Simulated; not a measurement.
# Ca2Al2Ge2, a composed functional: a self-consistent calculation at fixed positions

Program: an electronic-structure code (development build), plane waves with its own PAW datasets. The cell is a known structure type with other elements put in, at an estimated volume. It was generated, and needn't be a real material.

## Input

Lengths are in Å, energies in eV and positions fractional. Keys for the starting density, mixing and convergence are left out.

```yaml
crystal:
  lattice:
    - [0.0, 4.176027, 0.0]
    - [4.176027, 0.0, 0.0]
    - [2.088014, 2.088014, -7.187335]
  atoms:
    - { symbol: Ca, position: [0.5829, 0.5829, 0.8342] }
    - { symbol: Ca, position: [0.3329, 0.8329, 0.3342] }
    - { symbol: Al, position: [0.1686, 0.1686, 0.6628] }
    - { symbol: Al, position: [0.9186, 0.4186, 0.1628] }
    - { symbol: Ge, position: [0.0, 0.0, 0.0] }
    - { symbol: Ge, position: [0.75, 0.25, 0.5] }
kpoints:
  mp_grid: { grid: [5, 5, 3], shift: [0.0, 0.0, 0.5] }
magnetization:
  spin_polarized: false
scf:
  occupations: { method: fermi_dirac }
  lower_state_search: "off"
hamiltonian:
  pseudopotentials: { kind: paw }
  xc: { exchange: r2scan, correlation: pbe }
basis:
  ecutwfc: 500
```

## Result

- Free energy: -13332.0641 eV per cell, -2222.0107 eV per atom (its zero depends on the PAW datasets)
- Energy extrapolated to zero smearing: -13332.0318 eV per cell
- Valence electrons: 54
- k-points at the start of the run: 24
- Spin: not polarised

Electrons near each atom are the smooth valence density's integral over a sphere (radii in Å: Ca 1.40, Al 1.40, Ge 1.40). The spheres may overlap, only waves up to 11 Å⁻¹ are summed, and the values aren't ionic charges.

| Atom | Electrons |
|---|---|
| Ca 1 | 8.49 |
| Ca 2 | 8.49 |
| Al 3 | 2.37 |
| Al 4 | 2.37 |
| Ge 5 | 13.33 |
| Ge 6 | 13.33 |

Long-wave Fourier components of the smooth valence density, as the integral over the cell of the density times exp(-iG·r), in electrons:

| h k l | d, Å | Re | Im |
|---|---|---|---|
| 0 1 0 | 4.010 | 8.23 | -3.41 |
| 0 1 1 | 4.010 | 8.23 | 3.41 |
| 1 0 0 | 4.010 | 3.41 | 8.23 |
| 1 0 1 | 4.010 | 3.41 | -8.23 |
| 0 0 2 | 3.594 | 14.4 | 9.42 |
| 0 1 -1 | 3.148 | 3.62 | 15.1 |
| 1 0 -1 | 3.148 | 15.1 | -3.62 |
| 0 1 2 | 3.148 | 3.62 | -15.1 |
| 1 0 2 | 3.148 | 15.1 | 3.62 |
| 1 1 0 | 2.731 | 23.3 | -9.40 |
| 1 1 2 | 2.731 | 23.3 | 9.40 |
| 1 -1 1 | 2.731 | 23.3 | 9.39 |
| 1 -1 -1 | 2.731 | 23.3 | -9.39 |
| 0 1 3 | 2.368 | 14.5 | 9.81 |

This state isn't known to be the ground state.
